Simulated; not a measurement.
# Mg2Pb2Li4, r2SCAN: a self-consistent calculation at fixed positions

Program: an electronic-structure code (development build), plane waves with its own PAW datasets. The cell is strained, with displaced atoms. It was generated, and needn't be a real material.

## Input

Lengths are in Å, energies in eV and positions fractional. Keys for the starting density, mixing and convergence are left out.

```yaml
crystal:
  lattice:
    - [-3.387521, 0.005973, 3.396889]
    - [3.377541, -0.00662, 3.386909]
    - [-0.012593, 6.77613, -0.000646]
  atoms:
    - { symbol: Mg, position: [0.980858, 0.9749, 0.997236] }
    - { symbol: Mg, position: [0.475231, 0.477501, 0.471657] }
    - { symbol: Pb, position: [0.964159, 0.988972, 0.479753] }
    - { symbol: Pb, position: [0.461043, 0.51772, 0.031039] }
    - { symbol: Li, position: [0.923542, 0.553841, 0.230454] }
    - { symbol: Li, position: [0.508993, 0.878847, 0.714872] }
    - { symbol: Li, position: [0.034173, 0.582395, 0.697127] }
    - { symbol: Li, position: [0.531123, 0.999205, 0.246955] }
kpoints:
  mp_grid: { grid: [4, 4, 3], shift: [0.0, 0.0, 0.5] }
magnetization:
  spin_polarized: false
scf:
  occupations: { method: fermi_dirac }
  lower_state_search: "off"
hamiltonian:
  pseudopotentials: { kind: paw }
  xc: r2scan
basis:
  ecutwfc: 500
```

## Result

- Free energy: -28516.0357 eV per cell, -3564.5045 eV per atom (its zero depends on the PAW datasets)
- Energy extrapolated to zero smearing: -28515.9974 eV per cell
- Valence electrons: 60
- k-points at the start of the run: 26
- Spin: not polarised

Electrons near each atom are the smooth valence density's integral over a sphere (radii in Å: Mg 1.40, Pb 1.40, Li 1.40). The spheres may overlap, only waves up to 11 Å⁻¹ are summed, and the values aren't ionic charges.

| Atom | Electrons |
|---|---|
| Mg 1 | 8.79 |
| Mg 2 | 8.87 |
| Pb 3 | 12.21 |
| Pb 4 | 12.18 |
| Li 5 | 2.91 |
| Li 6 | 2.77 |
| Li 7 | 2.84 |
| Li 8 | 2.88 |

Long-wave Fourier components of the smooth valence density, as the integral over the cell of the density times exp(-iG·r), in electrons:

| h k l | d, Å | Re | Im |
|---|---|---|---|
| 0 0 1 | 6.776 | -1.05 | -5.57 |
| 1 0 0 | 4.797 | -0.20 | 0.70 |
| 0 1 0 | 4.783 | -0.21 | 5.71 |
| 1 0 1 | 3.920 | -1.59 | 0.25 |
| 0 1 -1 | 3.913 | -1.63 | 0.39 |
| 1 0 -1 | 3.911 | -4.25 | -4.20 |
| 0 1 1 | 3.903 | -4.92 | 3.87 |
| 1 1 0 | 3.392 | 23.9 | 7.98 |
| 0 0 2 | 3.388 | 23.1 | -0.87 |
| 1 -1 0 | 3.382 | 24.6 | 3.87 |
| 1 1 -1 | 3.033 | -0.11 | 1.04 |
| 1 1 1 | 3.033 | 1.67 | -3.90 |
| 1 -1 1 | 3.031 | -0.78 | -2.54 |
| 1 -1 -1 | 3.022 | 1.38 | 4.04 |

This state isn't known to be the ground state.
